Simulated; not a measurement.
# Lu4Sr3O9, RPBE: a self-consistent calculation at fixed positions

Program: an electronic-structure code (development build), plane waves with its own PAW datasets. The cell is a known structure type with other elements put in, at an estimated volume. It was generated, and needn't be a real material.

## Input

Lengths are in Å, energies in eV and positions fractional. Keys for the starting density, mixing and convergence are left out.

```yaml
crystal:
  lattice:
    - [2.969806, 5.143851, 0.0]
    - [-2.969806, 5.143851, 0.0]
    - [0.0, -3.429234, 8.127319]
  atoms:
    - { symbol: Lu, position: [0.4373, 0.4373, 0.3119] }
    - { symbol: Sr, position: [0.0, 0.0, 0.0] }
    - { symbol: Lu, position: [0.868, 0.868, 0.604] }
    - { symbol: Sr, position: [0.1747, 0.1747, 0.5241] }
    - { symbol: Lu, position: [0.7331, 0.7331, 0.1993] }
    - { symbol: Lu, position: [0.3178, 0.3178, 0.9534] }
    - { symbol: Sr, position: [0.5868, 0.5868, 0.7604] }
    - { symbol: O, position: [0.146, 0.032, 0.771] }
    - { symbol: O, position: [0.593, 0.146, 0.771] }
    - { symbol: O, position: [0.032, 0.593, 0.771] }
    - { symbol: O, position: [0.112, 0.592, 0.417] }
    - { symbol: O, position: [0.713, 0.112, 0.417] }
    - { symbol: O, position: [0.592, 0.713, 0.417] }
    - { symbol: O, position: [0.056, 0.476, 0.108] }
    - { symbol: O, position: [0.576, 0.056, 0.108] }
    - { symbol: O, position: [0.476, 0.576, 0.108] }
kpoints:
  mp_grid: { grid: [4, 4, 3], shift: [0.5, 0.5, 0.5] }
magnetization:
  spin_polarized: false
scf:
  occupations: { method: fermi_dirac }
  lower_state_search: "off"
hamiltonian:
  pseudopotentials: { kind: paw }
  xc: rpbe
basis:
  ecutwfc: 420
```

## Result

- Free energy: -74779.7199 eV per cell, -4673.7325 eV per atom (its zero depends on the PAW datasets)
- Energy extrapolated to zero smearing: -74779.7199 eV per cell
- Valence electrons: 184
- k-points at the start of the run: 24
- Spin: not polarised

Electrons near each atom are the smooth valence density's integral over a sphere (radii in Å: Lu 1.40, Sr 1.40, O 0.95). The spheres may overlap, only waves up to 11 Å⁻¹ are summed, and the values aren't ionic charges.

| Atom | Electrons |
|---|---|
| Lu 1 | 23.44 |
| Sr 2 | 8.08 |
| Lu 3 | 23.27 |
| Sr 4 | 8.02 |
| Lu 5 | 23.66 |
| Lu 6 | 23.48 |
| Sr 7 | 7.99 |
| O 8 | 5.69 |
| O 9 | 5.69 |
| O 10 | 5.69 |
| O 11 | 5.73 |
| O 12 | 5.73 |
| O 13 | 5.73 |
| O 14 | 5.82 |
| O 15 | 5.82 |
| O 16 | 5.82 |

Long-wave Fourier components of the smooth valence density, as its integral over the cell times exp(-iG·r), in electrons:

| h k l | d, Å | Re | Im |
|---|---|---|---|
| 0 0 1 | 8.127 | 3.66 | -15.2 |
| 1 1 -1 | 5.033 | -14.8 | -8.88 |
| 0 1 0 | 5.033 | -14.8 | 8.88 |
| 1 0 0 | 5.033 | -14.8 | 8.88 |
| 1 1 0 | 4.739 | -22.1 | 48.5 |
| 0 1 -1 | 4.739 | -22.1 | -48.5 |
| 1 0 -1 | 4.739 | -22.1 | -48.5 |
| 0 0 2 | 4.064 | -6.34 | -4.67 |
| 1 1 -2 | 3.931 | -0.79 | -9.16 |
| 0 1 1 | 3.931 | -0.79 | 9.16 |
| 1 0 1 | 3.931 | -0.79 | 9.16 |
| 1 1 1 | 3.539 | -15.7 | -0.80 |
| 0 1 -2 | 3.539 | -15.7 | 0.80 |
| 1 0 -2 | 3.539 | -15.7 | 0.80 |

This state isn't known to be the ground state.
